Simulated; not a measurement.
# Cr4Pb2O4, PBE +U: a self-consistent calculation at fixed positions

Program: an electronic-structure code (development build), plane waves with its own PAW datasets. The cell is a known structure type with other elements put in, at an estimated volume. It was generated, and needn't be a real material.

## Input

Lengths are in Å, energies in eV and positions fractional. Keys for the starting density, mixing and convergence are left out.

```yaml
crystal:
  lattice:
    - [4.08070219, 4.11390343, 0.0]
    - [4.08070219, -4.11390343, 0.0]
    - [4.04263716, 0.0, -4.39309358]
  atoms:
    - { symbol: Cr, position: [0.0, 0.0, 0.0], spin: 3.0 }
    - { symbol: Cr, position: [0.0, 0.0, 0.5], spin: 3.0 }
    - { symbol: Pb, position: [0.3725, 0.6275, 0.75] }
    - { symbol: Pb, position: [0.6275, 0.3725, 0.25] }
    - { symbol: O, position: [0.3541, 0.9875, 0.7899] }
    - { symbol: O, position: [0.0125, 0.6459, 0.7101] }
    - { symbol: O, position: [0.6459, 0.0125, 0.2101] }
    - { symbol: O, position: [0.9875, 0.3541, 0.2899] }
    - { symbol: Cr, position: [0.5, 0.0, 0.0], spin: 3.0 }
    - { symbol: Cr, position: [0.0, 0.5, 0.5], spin: 3.0 }
kpoints:
  mp_grid: { grid: [4, 4, 4], shift: [0.5, 0.5, 0.5] }
magnetization:
  spin_polarized: true
scf:
  occupations: { method: methfessel_paxton, width: 0.0132 }
hamiltonian:
  pseudopotentials: { kind: paw }
  xc: pbe
  hubbard:
    projectors: all-electron-ortho-atomic
    sites: [{ species: Cr, l: d, u_eff: 6.34 }]
basis:
  ecutwfc: 420
```

## Result

- Free energy: -39579.9417 eV per cell, -3957.9942 eV per atom (its zero depends on the PAW datasets)
- Energy extrapolated to zero smearing: -39579.9417 eV per cell
- Valence electrons: 108
- k-points at the start of the run: 32 (the crystal's symmetry wasn't imposed)
- Spin: collinear
- Total spin moment of the cell: about 0.0 μB

Electrons near each atom are the smooth valence density's integral over a sphere (radii in Å: Cr 1.40, Pb 1.40, O 0.95). The spheres may overlap, only waves up to 11 Å⁻¹ are summed, and the values aren't ionic charges. The spin moments are the program's own, from other spheres that don't overlap.

| Atom | Electrons | Spin moment, μB |
|---|---|---|
| Cr 1 | 13.86 | -2.99 |
| Cr 2 | 13.86 | 2.99 |
| Pb 3 | 12.06 | 0.00 |
| Pb 4 | 12.06 | 0.00 |
| O 5 | 5.83 | 0.07 |
| O 6 | 5.83 | -0.07 |
| O 7 | 5.83 | 0.07 |
| O 8 | 5.83 | -0.07 |
| Cr 9 | 13.90 | -2.97 |
| Cr 10 | 13.90 | 2.97 |

Long-wave Fourier components of the smooth valence density, as its integral over the cell times exp(-iG·r), in electrons:

| h k l | d, Å | Re | Im |
|---|---|---|---|
| 0 1 0 | 4.851 | 13.0 | 0.00 |
| 1 0 0 | 4.851 | 13.0 | 0.00 |
| 0 1 1 | 4.824 | 3.51 | 0.00 |
| 1 0 1 | 4.824 | -3.51 | 0.00 |
| 1 -1 0 | 4.114 | -14.3 | 0.00 |
| 1 -1 1 | 3.003 | -2.02 | 0.00 |
| 1 -1 -1 | 3.003 | 2.02 | 0.00 |
| 1 1 0 | 3.003 | 5.21 | 0.00 |
| 1 1 2 | 2.977 | 0.78 | 0.00 |
| 0 2 1 | 2.897 | 24.1 | 0.00 |
| 2 0 1 | 2.897 | -24.1 | 0.00 |
| 0 1 -1 | 2.620 | 36.4 | 0.00 |
| 1 0 -1 | 2.620 | -36.4 | 0.00 |
| 0 1 2 | 2.607 | 26.0 | 0.00 |

This state isn't known to be the ground state.
